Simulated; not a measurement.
# Ho2Si4Pt4, PBE: a self-consistent calculation at fixed positions

Program: an electronic-structure code (development build), plane waves with its own PAW datasets. The cell is strained, with displaced atoms. It was generated, and needn't be a real material.

## Input

Lengths are in Å, energies in eV and positions fractional. Keys for the starting density, mixing and convergence are left out.

```yaml
crystal:
  lattice:
    - [-2.040555, 1.993335, 4.813612]
    - [4.1499, 0.040448, 0.011956]
    - [2.121452, 6.270561, -4.902056]
  atoms:
    - { symbol: Ho, position: [0.967369, 0.97221, 0.984494] }
    - { symbol: Ho, position: [0.448139, 0.986154, 0.487771] }
    - { symbol: Si, position: [0.109272, 0.41854, 0.322702] }
    - { symbol: Si, position: [0.529873, 0.345508, 0.811113] }
    - { symbol: Si, position: [0.435207, 0.560696, 0.178815] }
    - { symbol: Si, position: [0.980438, 0.664234, 0.685566] }
    - { symbol: Pt, position: [0.121686, 0.181159, 0.616626] }
    - { symbol: Pt, position: [0.637036, 0.263879, 0.121895] }
    - { symbol: Pt, position: [0.397504, 0.748089, 0.885277] }
    - { symbol: Pt, position: [0.912528, 0.79875, 0.361806] }
kpoints:
  mp_grid: { grid: [4, 5, 3], shift: [0.0, 0.0, 0.0] }
magnetization:
  spin_polarized: false
scf:
  occupations: { method: fermi_dirac }
  lower_state_search: "off"
hamiltonian:
  pseudopotentials: { kind: paw }
  xc: pbe
basis:
  ecutwfc: 420
```

## Result

- Free energy: -75275.2872 eV per cell, -7527.5287 eV per atom (its zero depends on the PAW datasets)
- Energy extrapolated to zero smearing: -75274.5880 eV per cell
- Valence electrons: 130
- k-points at the start of the run: 31
- Spin: not polarised

Electrons near each atom are the smooth valence density's integral over a sphere (radii in Å: Ho 1.40, Si 1.40, Pt 1.40). The spheres may overlap, only waves up to 11 Å⁻¹ are summed, and the values aren't ionic charges.

| Atom | Electrons |
|---|---|
| Ho 1 | 19.00 |
| Ho 2 | 19.10 |
| Si 3 | 4.12 |
| Si 4 | 4.18 |
| Si 5 | 4.20 |
| Si 6 | 4.51 |
| Pt 7 | 17.71 |
| Pt 8 | 17.38 |
| Pt 9 | 17.56 |
| Pt 10 | 17.37 |

Long-wave Fourier components of the smooth valence density, as its integral over the cell times exp(-iG·r), in electrons:

| h k l | d, Å | Re | Im |
|---|---|---|---|
| 0 0 1 | 7.659 | 1.23 | -1.58 |
| 1 0 0 | 5.034 | 2.05 | -4.10 |
| 1 0 -1 | 4.841 | -24.5 | 13.7 |
| 0 0 2 | 3.829 | 27.4 | 5.25 |
| 0 1 0 | 3.822 | 33.9 | 4.58 |
| 1 -1 -1 | 3.805 | 22.0 | 3.22 |
| 1 0 1 | 3.770 | 19.4 | 11.7 |
| 0 1 1 | 3.667 | -8.24 | 4.74 |
| 1 -1 0 | 3.604 | 6.01 | -6.02 |
| 1 0 -2 | 3.536 | -4.09 | -3.96 |
| 1 -1 -2 | 3.240 | 4.22 | 0.59 |
| 0 1 -1 | 3.217 | -6.47 | -0.40 |
| 0 1 2 | 2.957 | -11.8 | 5.91 |
| 1 -1 1 | 2.899 | -11.5 | 9.51 |

This state isn't known to be the ground state.
